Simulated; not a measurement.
# Na2Sb2O6, PBEsol: a self-consistent calculation at fixed positions

Program: an electronic-structure code (development build), plane waves with its own PAW datasets. The cell is strained, with displaced atoms. It was generated, and needn't be a real material. It carries a charge of -2 e.

## Input

Lengths are in Å, energies in eV and positions fractional. Keys for the starting density, mixing and convergence are left out.

```yaml
crystal:
  lattice:
    - [2.574608, 4.546931, -0.038345]
    - [-2.676159, 4.605561, -0.086118]
    - [0.08171, -3.122817, 5.340163]
  atoms:
    - { symbol: Na, position: [0.631752, 0.641236, 0.911657] }
    - { symbol: Na, position: [0.363427, 0.360373, 0.083696] }
    - { symbol: Sb, position: [0.834217, 0.837952, 0.512208] }
    - { symbol: Sb, position: [0.165632, 0.159935, 0.474329] }
    - { symbol: O, position: [0.815373, 0.03332, 0.289982] }
    - { symbol: O, position: [0.451347, 0.80064, 0.293107] }
    - { symbol: O, position: [0.042529, 0.434898, 0.295761] }
    - { symbol: O, position: [0.198757, 0.951922, 0.718807] }
    - { symbol: O, position: [0.56577, 0.194925, 0.716975] }
    - { symbol: O, position: [0.959396, 0.566642, 0.714197] }
kpoints:
  mp_grid: { grid: [4, 4, 4], shift: [0.5, 0.5, 0.5] }
magnetization:
  spin_polarized: false
scf:
  occupations: { method: fermi_dirac, width: 0.025 }
  lower_state_search: "off"
hamiltonian:
  pseudopotentials: { kind: paw }
  xc: pbesol
total_charge: -2
basis:
  ecutwfc: 420
```

## Result

- Free energy: -19112.2345 eV per cell, -1911.2235 eV per atom (its zero depends on the PAW datasets)
- Energy extrapolated to zero smearing: -19112.2344 eV per cell
- Valence electrons: 86
- k-points at the start of the run: 32
- Spin: not polarised

Electrons near each atom are the smooth valence density's integral over a sphere (radii in Å: Na 1.40, Sb 1.40, O 0.95). The spheres may overlap, only waves up to 11 Å⁻¹ are summed, and the values aren't ionic charges.

| Atom | Electrons |
|---|---|
| Na 1 | 8.58 |
| Na 2 | 8.52 |
| Sb 3 | 14.38 |
| Sb 4 | 14.32 |
| O 5 | 5.84 |
| O 6 | 5.90 |
| O 7 | 5.87 |
| O 8 | 5.78 |
| O 9 | 5.84 |
| O 10 | 5.80 |

Long-wave Fourier components of the smooth valence density, as the integral over the cell of the density times exp(-iG·r), in electrons:

| h k l | d, Å | Re | Im |
|---|---|---|---|
| 0 0 1 | 5.297 | -18.4 | -0.50 |
| 1 1 -1 | 4.427 | 7.67 | -0.66 |
| 0 1 0 | 4.382 | 6.31 | 0.68 |
| 1 0 0 | 4.341 | 5.38 | 0.11 |
| 0 1 -1 | 4.030 | -14.8 | 0.13 |
| 1 0 -1 | 3.919 | -15.5 | 0.44 |
| 1 1 0 | 3.919 | -15.8 | -0.05 |
| 1 1 -2 | 3.040 | -23.1 | 1.28 |
| 1 0 1 | 2.984 | -21.3 | -1.05 |
| 0 1 1 | 2.963 | -21.4 | -0.78 |
| 1 2 -1 | 2.662 | 16.3 | -1.16 |
| 0 1 -2 | 2.650 | 7.95 | -1.04 |
| 0 0 2 | 2.648 | -0.72 | 2.81 |
| 1 -1 0 | 2.625 | 17.5 | 0.43 |

This state isn't known to be the ground state.
